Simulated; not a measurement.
# Si2Mo10B3, LDA: a self-consistent calculation at fixed positions

Program: an electronic-structure code (development build), plane waves with its own PAW datasets. The cell is a crystal's, with a point defect. It was generated, and needn't be a real material.

## Input

Lengths are in Å, energies in eV and positions fractional. Keys for the starting density, mixing and convergence are left out.

```yaml
crystal:
  lattice:
    - [-0.035608, 6.283869, 0.073042]
    - [6.020356, -0.035608, 0.105663]
    - [2.895444, 3.057125, -5.257887]
  atoms:
    - { symbol: Si, position: [0.255193, 0.243339, 0.479591] }
    - { symbol: Si, position: [0.759173, 0.766701, 0.487416] }
    - { symbol: Mo, position: [0.79295, 0.303706, 0.731145] }
    - { symbol: Mo, position: [0.29678, 0.455431, 0.73924] }
    - { symbol: Mo, position: [0.467958, 0.998106, 0.712923] }
    - { symbol: Mo, position: [0.974069, 0.812555, 0.70702] }
    - { symbol: Mo, position: [0.700619, 0.528135, 0.272808] }
    - { symbol: Mo, position: [0.182079, 0.666747, 0.300895] }
    - { symbol: Mo, position: [0.020774, 0.192809, 0.275678] }
    - { symbol: Mo, position: [0.50577, 0.051855, 0.276891] }
    - { symbol: Mo, position: [0.991728, 0.0052, 0.991601] }
    - { symbol: Mo, position: [0.523091, 0.513601, 0.975989] }
    - { symbol: B, position: [0.8956, 0.384335, 0.004683] }
    - { symbol: B, position: [0.398099, 0.112812, 0.017812] }
    - { symbol: B, position: [0.610696, 0.886839, 0.996146] }
kpoints:
  mp_grid: { grid: [4, 4, 4], shift: [0.5, 0.0, 0.0] }
magnetization:
  spin_polarized: false
scf:
  occupations: { method: fermi_dirac, width: 0.1376 }
  lower_state_search: "off"
hamiltonian:
  pseudopotentials: { kind: paw }
  xc: lda
basis:
  ecutwfc: 420
```

## Result

- Free energy: -50097.8250 eV per cell, -3339.8550 eV per atom (its zero depends on the PAW datasets)
- Energy extrapolated to zero smearing: -50097.5286 eV per cell
- Valence electrons: 157
- k-points at the start of the run: 32
- Spin: not polarised

Electrons near each atom are the smooth valence density's integral over a sphere (radii in Å: Si 1.40, Mo 1.40, B 1.15). The spheres may overlap, only waves up to 11 Å⁻¹ are summed, and the values aren't ionic charges.

| Atom | Electrons |
|---|---|
| Si 1 | 4.35 |
| Si 2 | 4.08 |
| Mo 3 | 12.99 |
| Mo 4 | 12.77 |
| Mo 5 | 12.85 |
| Mo 6 | 12.87 |
| Mo 7 | 12.81 |
| Mo 8 | 12.73 |
| Mo 9 | 12.93 |
| Mo 10 | 13.16 |
| Mo 11 | 13.01 |
| Mo 12 | 13.13 |
| B 13 | 3.11 |
| B 14 | 3.27 |
| B 15 | 3.09 |

Long-wave Fourier components of the smooth valence density, as its integral over the cell times exp(-iG·r), in electrons:

| h k l | d, Å | Re | Im |
|---|---|---|---|
| 1 0 0 | 5.475 | -0.66 | 2.81 |
| 1 0 1 | 5.359 | -3.41 | 2.86 |
| 0 0 1 | 5.343 | 7.56 | 1.65 |
| 0 1 0 | 5.325 | 1.13 | -6.67 |
| 0 1 1 | 5.165 | 0.05 | -2.02 |
| 1 -1 0 | 4.372 | 2.22 | -4.43 |
| 1 1 1 | 4.319 | -0.25 | -2.84 |
| 1 1 0 | 3.431 | 11.4 | 0.37 |
| 1 -1 1 | 3.399 | 16.4 | 4.51 |
| 1 -1 -1 | 3.369 | 16.1 | 0.26 |
| 1 1 2 | 3.291 | 13.4 | 0.88 |
| 2 0 1 | 3.141 | -9.77 | -0.90 |
| 1 0 -1 | 3.132 | -1.82 | 5.11 |
| 0 1 -1 | 3.115 | -0.42 | -3.16 |

This state isn't known to be the ground state.
